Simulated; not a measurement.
# CNRb, r2SCAN: a self-consistent calculation at fixed positions

Program: an electronic-structure code (development build), plane waves with its own PAW datasets. The cell is a known structure type with other elements put in, at an estimated volume. It was generated, and needn't be a real material.

## Input

Lengths are in Å, energies in eV and positions fractional. Keys for the starting density, mixing and convergence are left out.

```yaml
crystal:
  lattice:
    - [2.9052, 2.736373, 0.0]
    - [2.9052, -2.736373, 0.0]
    - [-0.303059, 0.0, -3.920704]
  atoms:
    - { symbol: C, position: [0.426, 0.426, 0.635] }
    - { symbol: "N", position: [0.583, 0.583, 0.456] }
    - { symbol: Rb, position: [0.0, 0.0, 0.0] }
kpoints:
  mp_grid: { grid: [5, 5, 5], shift: [0.0, 0.0, 0.5] }
magnetization:
  spin_polarized: false
scf:
  occupations: { method: methfessel_paxton, width: 0.1156 }
  lower_state_search: "off"
hamiltonian:
  pseudopotentials: { kind: paw }
  xc: r2scan
basis:
  ecutwfc: 500
```

## Result

- Free energy: -3915.4490 eV per cell, -1305.1497 eV per atom (its zero depends on the PAW datasets)
- Energy extrapolated to zero smearing: -3915.4490 eV per cell
- Valence electrons: 18
- k-points at the start of the run: 39
- Spin: not polarised

Electrons near each atom are the smooth valence density's integral over a sphere (radii in Å: C 1.06, N 1.02, Rb 1.40). The spheres may overlap, only waves up to 11 Å⁻¹ are summed, and the values aren't ionic charges.

| Atom | Electrons |
|---|---|
| C 1 | 4.44 |
| N 2 | 5.24 |
| Rb 3 | 7.47 |

Long-wave Fourier components of the smooth valence density, as its integral over the cell times exp(-iG·r), in electrons:

| h k l | d, Å | Re | Im |
|---|---|---|---|
| 0 1 0 | 3.978 | -0.58 | 0.67 |
| 1 0 0 | 3.978 | -0.58 | 0.67 |
| 0 0 1 | 3.921 | -0.26 | 1.11 |
| 1 1 0 | 2.897 | 6.80 | -1.04 |
| 0 1 -1 | 2.869 | 6.60 | -0.26 |
| 1 0 -1 | 2.869 | 6.60 | -0.26 |
| 1 -1 0 | 2.736 | 8.91 | 0.00 |
| 0 1 1 | 2.721 | 8.61 | -1.55 |
| 1 0 1 | 2.721 | 8.61 | -1.55 |
| 1 1 -1 | 2.421 | 2.75 | 1.07 |
| 1 1 1 | 2.248 | -0.73 | 1.56 |
| 1 -1 1 | 2.244 | -0.78 | 0.48 |
| 1 -1 -1 | 2.244 | -0.78 | -0.48 |
| 0 2 0 | 1.989 | 3.45 | -0.79 |

This state isn't known to be the ground state.
